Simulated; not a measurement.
# Ga12La4Pd8, PBE: a self-consistent calculation at fixed positions

Program: an electronic-structure code (development build), plane waves with its own PAW datasets. The cell is strained, with displaced atoms. It was generated, and needn't be a real material.

## Input

Lengths are in Å, energies in eV and positions fractional. Keys for the starting density, mixing and convergence are left out.

```yaml
crystal:
  lattice:
    - [8.58649, 4.860107, 0.088658]
    - [-2.693157, 4.567379, 0.059381]
    - [5.662818, 0.26735, 8.548808]
  atoms:
    - { symbol: Ga, position: [0.117831, 0.897881, 0.264263] }
    - { symbol: Ga, position: [0.612116, 0.386149, 0.257986] }
    - { symbol: Ga, position: [0.360666, 0.633739, 0.755747] }
    - { symbol: Ga, position: [0.867907, 0.130997, 0.765126] }
    - { symbol: Ga, position: [0.137739, 0.34845, 0.253261] }
    - { symbol: Ga, position: [0.62451, 0.897526, 0.266664] }
    - { symbol: Ga, position: [0.370324, 0.093741, 0.751814] }
    - { symbol: Ga, position: [0.882952, 0.630634, 0.744448] }
    - { symbol: Ga, position: [0.375518, 0.105939, 0.234448] }
    - { symbol: Ga, position: [0.134883, 0.377594, 0.744438] }
    - { symbol: Ga, position: [0.865262, 0.616958, 0.260295] }
    - { symbol: Ga, position: [0.61355, 0.879248, 0.763763] }
    - { symbol: La, position: [0.011797, 0.011892, 0.977021] }
    - { symbol: La, position: [0.503635, 0.501368, 0.986824] }
    - { symbol: La, position: [0.24562, 0.762304, 0.500579] }
    - { symbol: La, position: [0.747461, 0.220744, 0.497985] }
    - { symbol: Pd, position: [0.15524, 0.473726, 0.008003] }
    - { symbol: Pd, position: [0.678815, 0.986605, 0.988745] }
    - { symbol: Pd, position: [0.421814, 0.28595, 0.494684] }
    - { symbol: Pd, position: [0.912481, 0.743301, 0.491053] }
    - { symbol: Pd, position: [0.32595, 0.995137, 0.005107] }
    - { symbol: Pd, position: [0.059249, 0.245415, 0.518721] }
    - { symbol: Pd, position: [0.850395, 0.479429, 0.981223] }
    - { symbol: Pd, position: [0.561149, 0.731321, 0.516125] }
kpoints:
  mp_grid: { grid: [2, 4, 2], shift: [0.0, 0.0, 0.0] }
magnetization:
  spin_polarized: false
scf:
  occupations: { method: fermi_dirac }
  lower_state_search: "off"
hamiltonian:
  pseudopotentials: { kind: paw }
  xc: pbe
basis:
  ecutwfc: 420
```

## Result

- Free energy: -126195.5165 eV per cell, -5258.1465 eV per atom (its zero depends on the PAW datasets)
- Energy extrapolated to zero smearing: -126195.3277 eV per cell
- Valence electrons: 344
- k-points at the start of the run: 12
- Spin: not polarised

Electrons near each atom are the smooth valence density's integral over a sphere (radii in Å: Ga 1.40, La 1.40, Pd 1.40). The spheres may overlap, only waves up to 11 Å⁻¹ are summed, and the values aren't ionic charges.

| Atom | Electrons |
|---|---|
| Ga 1 | 12.24 |
| Ga 2 | 12.20 |
| Ga 3 | 12.30 |
| Ga 4 | 12.36 |
| Ga 5 | 12.22 |
| Ga 6 | 12.08 |
| Ga 7 | 12.22 |
| Ga 8 | 12.22 |
| Ga 9 | 12.11 |
| Ga 10 | 12.15 |
| Ga 11 | 12.03 |
| Ga 12 | 12.08 |
| La 13 | 8.28 |
| La 14 | 8.19 |
| La 15 | 8.18 |
| La 16 | 8.21 |
| Pd 17 | 17.36 |
| Pd 18 | 17.45 |
| Pd 19 | 17.48 |
| Pd 20 | 17.40 |
| Pd 21 | 17.54 |
| Pd 22 | 17.48 |
| Pd 23 | 17.42 |
| Pd 24 | 17.51 |

Long-wave Fourier components of the smooth valence density, as its integral over the cell times exp(-iG·r), in electrons:

| h k l | d, Å | Re | Im |
|---|---|---|---|
| 1 0 1 | 8.610 | 1.12 | 0.05 |
| 0 0 1 | 8.531 | -0.97 | 6.18 |
| 1 0 0 | 8.471 | 2.39 | -2.28 |
| 0 1 0 | 5.094 | 2.17 | -3.28 |
| 0 1 -1 | 5.030 | 9.70 | -3.91 |
| 1 0 2 | 4.968 | -8.49 | 4.50 |
| 2 0 1 | 4.932 | -78.7 | -0.73 |
| 1 0 -1 | 4.888 | 3.74 | -4.27 |
| 1 -1 1 | 4.705 | -79.1 | -4.54 |
| 1 1 0 | 4.634 | -68.3 | -8.32 |
| 2 0 2 | 4.305 | 6.81 | 2.35 |
| 0 0 2 | 4.266 | 12.6 | 10.6 |
| 2 0 0 | 4.236 | 5.94 | 4.26 |
| 1 -1 0 | 4.139 | -0.34 | 6.14 |

This state isn't known to be the ground state.
